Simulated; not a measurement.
# Ga4Ti2Er, r2SCAN: a self-consistent calculation at fixed positions

Program: an electronic-structure code (development build), plane waves with its own PAW datasets. The cell matches entry 1524446 of the Crystallography Open Database, at 1.023 times its volume per atom.

## Input

Lengths are in Å, energies in eV and positions fractional. Keys for the starting density, mixing and convergence are left out.

```yaml
crystal:
  lattice:
    - [0.0, 0.0, 5.510974]
    - [3.378116, -3.378116, 2.755487]
    - [3.378116, 3.378116, -2.755487]
  atoms:
    - { symbol: Ga, position: [0.3, 0.0, 0.6] }
    - { symbol: Ga, position: [0.3, 0.4, 0.0] }
    - { symbol: Ga, position: [0.7, 0.0, 0.4] }
    - { symbol: Ga, position: [0.7, 0.6, 0.0] }
    - { symbol: Ti, position: [0.75, 0.5, 0.5] }
    - { symbol: Ti, position: [0.25, 0.5, 0.5] }
    - { symbol: Er, position: [0.0, 0.0, 0.0] }
kpoints:
  mp_grid: { grid: [4, 4, 4], shift: [0.0, 0.5, 0.5] }
magnetization:
  spin_polarized: false
scf:
  occupations: { method: fermi_dirac }
  lower_state_search: standard
hamiltonian:
  pseudopotentials: { kind: paw }
  xc: r2scan
basis:
  ecutwfc: 500
```

## Result

- Free energy: -32270.4416 eV per cell, -4610.0631 eV per atom (its zero depends on the PAW datasets)
- Energy extrapolated to zero smearing: -32270.1761 eV per cell
- Valence electrons: 98
- k-points at the start of the run: 32 (the crystal's symmetry wasn't imposed)
- Spin: not polarised

Electrons near each atom are the smooth valence density's integral over a sphere (radii in Å: Ga 1.40, Ti 1.40, Er 1.40). The spheres may overlap, only waves up to 11 Å⁻¹ are summed, and the values aren't ionic charges.

| Atom | Electrons |
|---|---|
| Ga 1 | 12.20 |
| Ga 2 | 12.20 |
| Ga 3 | 12.20 |
| Ga 4 | 12.20 |
| Ti 5 | 10.84 |
| Ti 6 | 10.84 |
| Er 7 | 19.92 |

Long-wave Fourier components of the smooth valence density, as its integral over the cell times exp(-iG·r), in electrons:

| h k l | d, Å | Re | Im |
|---|---|---|---|
| 0 0 1 | 4.777 | 3.09 | 0.00 |
| 0 1 0 | 4.777 | 3.09 | 0.00 |
| 1 0 0 | 4.271 | 4.32 | 0.00 |
| 1 0 -1 | 4.271 | 4.32 | 0.00 |
| 1 1 0 | 4.271 | 4.32 | 0.00 |
| 1 1 -1 | 4.271 | 4.32 | 0.00 |
| 0 1 1 | 3.378 | 0.11 | 0.00 |
| 0 1 -1 | 3.378 | 0.11 | 0.00 |
| 2 1 -1 | 2.756 | 35.3 | 0.00 |
| 1 0 1 | 2.649 | 21.7 | 0.00 |
| 1 0 -2 | 2.649 | 21.7 | 0.00 |
| 1 1 1 | 2.649 | 21.7 | 0.00 |
| 1 1 -2 | 2.649 | 21.7 | 0.00 |
| 1 2 0 | 2.649 | 21.7 | 0.00 |

This state isn't known to be the ground state.
